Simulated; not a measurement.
# Ga4Pr2, PBE +U: a self-consistent calculation at fixed positions

Program: an electronic-structure code (development build), plane waves with its own PAW datasets. The cell matches entry 1539626 of the Crystallography Open Database, at 0.976 times its volume per atom.

## Input

Lengths are in Å, energies in eV and positions fractional. Keys for the starting density, mixing and convergence are left out.

```yaml
crystal:
  lattice:
    - [4.25760898, 0.0, 4.25860097]
    - [-2.12880449, 3.68719651, 0.0]
    - [4.25760898, 0.0, -4.25860097]
  atoms:
    - { symbol: Ga, position: [0.41665, 0.6667, 0.91665] }
    - { symbol: Ga, position: [0.91665, 0.6667, 0.41665] }
    - { symbol: Ga, position: [0.0833, 0.3333, 0.5833] }
    - { symbol: Ga, position: [0.5833, 0.3333, 0.0833] }
    - { symbol: Pr, position: [0.0, 0.0, 0.0], spin: 2.0 }
    - { symbol: Pr, position: [0.5, 0.0, 0.5], spin: -2.0 }
kpoints:
  mp_grid: { grid: [3, 5, 3], shift: [0.0, 0.0, 0.0] }
magnetization:
  spin_polarized: true
scf:
  occupations: { method: fermi_dirac }
hamiltonian:
  pseudopotentials: { kind: paw }
  xc: pbe
  hubbard:
    projectors: all-electron-ortho-atomic
    sites: [{ species: Pr, l: f, u_eff: 2.83 }]
basis:
  ecutwfc: 420
```

## Result

- Free energy: -29004.1505 eV per cell, -4834.0251 eV per atom (its zero depends on the PAW datasets)
- Energy extrapolated to zero smearing: -29004.1018 eV per cell
- Valence electrons: 78
- k-points at the start of the run: 23 (the crystal's symmetry wasn't imposed)
- Spin: collinear
- Total spin moment of the cell: about 0.0 μB

Electrons near each atom are the smooth valence density's integral over a sphere (radii in Å: Ga 1.40, Pr 1.40). The spheres may overlap, only waves up to 11 Å⁻¹ are summed, and the values aren't ionic charges. The spin moments are the program's own, from other spheres that don't overlap.

| Atom | Electrons | Spin moment, μB |
|---|---|---|
| Ga 1 | 12.27 | 0.00 |
| Ga 2 | 12.27 | 0.00 |
| Ga 3 | 12.27 | 0.00 |
| Ga 4 | 12.27 | 0.00 |
| Pr 5 | 10.34 | 2.04 |
| Pr 6 | 10.34 | -2.04 |

Long-wave Fourier components of the smooth valence density, as its integral over the cell times exp(-iG·r), in electrons:

| h k l | d, Å | Re | Im |
|---|---|---|---|
| 1 0 -1 | 4.259 | -26.2 | 0.00 |
| 1 0 1 | 3.687 | -5.95 | -0.01 |
| 1 -1 1 | 3.687 | -5.93 | -0.01 |
| 0 1 0 | 3.687 | -5.92 | 0.00 |
| 0 0 2 | 2.788 | 27.3 | 0.01 |
| 0 1 -2 | 2.788 | 27.3 | -0.01 |
| 2 0 0 | 2.788 | 27.3 | 0.01 |
| 2 -1 0 | 2.788 | 27.3 | 0.01 |
| 1 -1 -1 | 2.788 | 27.3 | 0.00 |
| 1 1 -1 | 2.788 | 27.3 | 0.00 |
| 2 0 -2 | 2.129 | 34.7 | 0.00 |
| 2 -1 2 | 2.129 | 34.7 | 0.02 |
| 1 -2 1 | 2.129 | 34.7 | 0.01 |
| 1 1 1 | 2.129 | 34.7 | 0.01 |

This state isn't known to be the ground state. An open f shell has many self-consistent states, and a run often ends in a higher one.
